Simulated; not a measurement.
# Se2O4, PBEsol: a self-consistent calculation at fixed positions

Program: an electronic-structure code (development build), plane waves with its own PAW datasets. The cell is a known structure type with other elements put in, at an estimated volume. It was generated, and needn't be a real material.

## Input

Lengths are in Å, energies in eV and positions fractional. Keys for the starting density, mixing and convergence are left out.

```yaml
crystal:
  lattice:
    - [-6.319138, 0.0, 0.0]
    - [0.0, -3.091901, 3.196005]
    - [0.0, 3.091901, 3.196005]
  atoms:
    - { symbol: Se, position: [0.0, 0.0, 0.0] }
    - { symbol: Se, position: [0.5, 0.5, 0.5] }
    - { symbol: O, position: [0.86, 0.968, 0.268] }
    - { symbol: O, position: [0.14, 0.268, 0.968] }
    - { symbol: O, position: [0.64, 0.468, 0.768] }
    - { symbol: O, position: [0.36, 0.768, 0.468] }
kpoints:
  mp_grid: { grid: [3, 4, 4], shift: [0.0, 0.0, 0.0] }
magnetization:
  spin_polarized: false
scf:
  occupations: { method: cold, width: 0.0109 }
  lower_state_search: "off"
hamiltonian:
  pseudopotentials: { kind: paw }
  xc: pbesol
basis:
  ecutwfc: 420
```

## Result

- Free energy: -13082.3120 eV per cell, -2180.3853 eV per atom (its zero depends on the PAW datasets)
- Energy extrapolated to zero smearing: -13082.3120 eV per cell
- Valence electrons: 56
- k-points at the start of the run: 14
- Spin: not polarised

Electrons near each atom are the smooth valence density's integral over a sphere (radii in Å: Se 1.40, O 0.95). The spheres may overlap, only waves up to 11 Å⁻¹ are summed, and the values aren't ionic charges.

| Atom | Electrons |
|---|---|
| Se 1 | 17.88 |
| Se 2 | 17.88 |
| O 3 | 5.95 |
| O 4 | 5.95 |
| O 5 | 5.95 |
| O 6 | 5.95 |

Long-wave Fourier components of the smooth valence density, as the integral over the cell of the density times exp(-iG·r), in electrons:

| h k l | d, Å | Re | Im |
|---|---|---|---|
| 1 0 1 | 3.635 | 29.0 | -4.85 |
| 1 0 -1 | 3.635 | 29.0 | 4.85 |
| 1 1 0 | 3.635 | 29.0 | -4.85 |
| 1 -1 0 | 3.635 | 29.0 | 4.85 |
| 0 1 1 | 3.196 | 23.6 | -18.1 |
| 2 0 0 | 3.160 | 18.6 | 0.00 |
| 0 1 -1 | 3.092 | 16.1 | 0.00 |
| 1 1 -1 | 2.777 | -12.5 | 0.00 |
| 1 -1 1 | 2.777 | 12.5 | 0.00 |
| 2 0 1 | 2.575 | 9.44 | -8.60 |
| 2 0 -1 | 2.575 | -9.44 | -8.60 |
| 2 1 0 | 2.575 | -9.44 | 8.60 |
| 2 -1 0 | 2.575 | 9.44 | 8.60 |
| 2 1 1 | 2.247 | 17.0 | 2.73 |

This state isn't known to be the ground state.
